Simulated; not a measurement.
# Co4Cr2Ga2Si2Pr, a composed functional +U: a self-consistent calculation at fixed positions

Program: an electronic-structure code (development build), plane waves with its own PAW datasets. The cell is a stack of two films. It was generated, and needn't be a real material.

## Input

Lengths are in Å, energies in eV and positions fractional. Keys for the starting density, mixing and convergence are left out.

```yaml
crystal:
  lattice:
    - [4.038938, 0.010093, 0.037579]
    - [2.010728, -3.415418, 0.034891]
    - [0.108308, -0.053584, 11.624526]
  atoms:
    - { symbol: Co, position: [0.051807, 0.537402, 0.279329] }
    - { symbol: Co, position: [0.371541, 0.896109, 0.57467] }
    - { symbol: Co, position: [0.299515, 0.888037, 0.119717] }
    - { symbol: Co, position: [0.798541, 0.168748, 0.408443] }
    - { symbol: Cr, position: [0.69268, 0.190876, 0.172309] }
    - { symbol: Cr, position: [0.988384, 0.633696, 0.510813] }
    - { symbol: Ga, position: [0.032395, 0.538132, 0.032989] }
    - { symbol: Ga, position: [0.458737, 0.829732, 0.333871] }
    - { symbol: Si, position: [0.957926, 0.62745, 0.718614] }
    - { symbol: Si, position: [0.338334, 0.941138, 0.730917] }
    - { symbol: Pr, position: [0.75021, 0.166181, 0.870684] }
kpoints:
  mp_grid: { grid: [5, 5, 2], shift: [0.5, 0.5, 0.0] }
magnetization:
  spin_polarized: false
scf:
  occupations: { method: fermi_dirac }
hamiltonian:
  pseudopotentials: { kind: paw }
  xc: { exchange: r2scan, correlation: pbe }
  hubbard:
    projectors: all-electron-ortho-atomic
    sites:
      - { species: Co, l: d, u_eff: 5.63 }
      - { species: Cr, l: d, u_eff: 3.44 }
basis:
  ecutwfc: 500
```

## Result

- Free energy: -43063.0816 eV per cell, -3914.8256 eV per atom (its zero depends on the PAW datasets)
- Energy extrapolated to zero smearing: -43062.9055 eV per cell
- Valence electrons: 143
- k-points at the start of the run: 26
- Spin: not polarised

Electrons near each atom are the smooth valence density's integral over a sphere (radii in Å: Co 1.39, Cr 1.40, Ga 1.40, Si 1.40, Pr 1.40). The spheres may overlap, only waves up to 11 Å⁻¹ are summed, and the values aren't ionic charges.

| Atom | Electrons |
|---|---|
| Co 1 | 16.95 |
| Co 2 | 17.35 |
| Co 3 | 17.12 |
| Co 4 | 16.94 |
| Cr 5 | 13.47 |
| Cr 6 | 13.60 |
| Ga 7 | 12.26 |
| Ga 8 | 12.59 |
| Si 9 | 3.99 |
| Si 10 | 4.96 |
| Pr 11 | 10.66 |

Eigenvalues of the Hubbard occupation matrices (for one spin):

- Co 1 3d: 0.25 0.88 0.92 0.93 0.97
- Co 2 3d: 0.61 0.81 0.88 0.90 0.91
- Co 3 3d: 0.70 0.78 0.81 0.87 0.88
- Co 4 3d: 0.28 0.87 0.91 0.94 0.96
- Cr 5 3d: 0.14 0.15 0.65 0.73 0.86
- Cr 6 3d: 0.11 0.14 0.67 0.79 0.84

Long-wave Fourier components of the smooth valence density, as its integral over the cell times exp(-iG·r), in electrons:

| h k l | d, Å | Re | Im |
|---|---|---|---|
| 0 0 1 | 11.623 | -13.6 | -37.7 |
| 0 0 2 | 5.811 | 6.34 | -6.62 |
| 0 0 3 | 3.874 | -8.44 | -0.13 |
| 1 0 0 | 3.486 | 10.9 | -2.53 |
| 1 1 0 | 3.470 | -1.36 | -4.93 |
| 0 1 0 | 3.420 | 10.6 | 13.4 |
| 1 0 1 | 3.349 | 2.07 | -8.52 |
| 1 1 1 | 3.344 | 6.25 | 5.49 |
| 1 0 -1 | 3.328 | 1.50 | 2.27 |
| 1 1 -1 | 3.306 | 0.97 | 7.29 |
| 0 1 1 | 3.290 | -5.54 | -5.46 |
| 0 1 -1 | 3.273 | -6.39 | -13.4 |
| 1 1 2 | 3.007 | -15.9 | 3.24 |
| 1 0 2 | 3.004 | -18.0 | 6.92 |

This state isn't known to be the ground state.
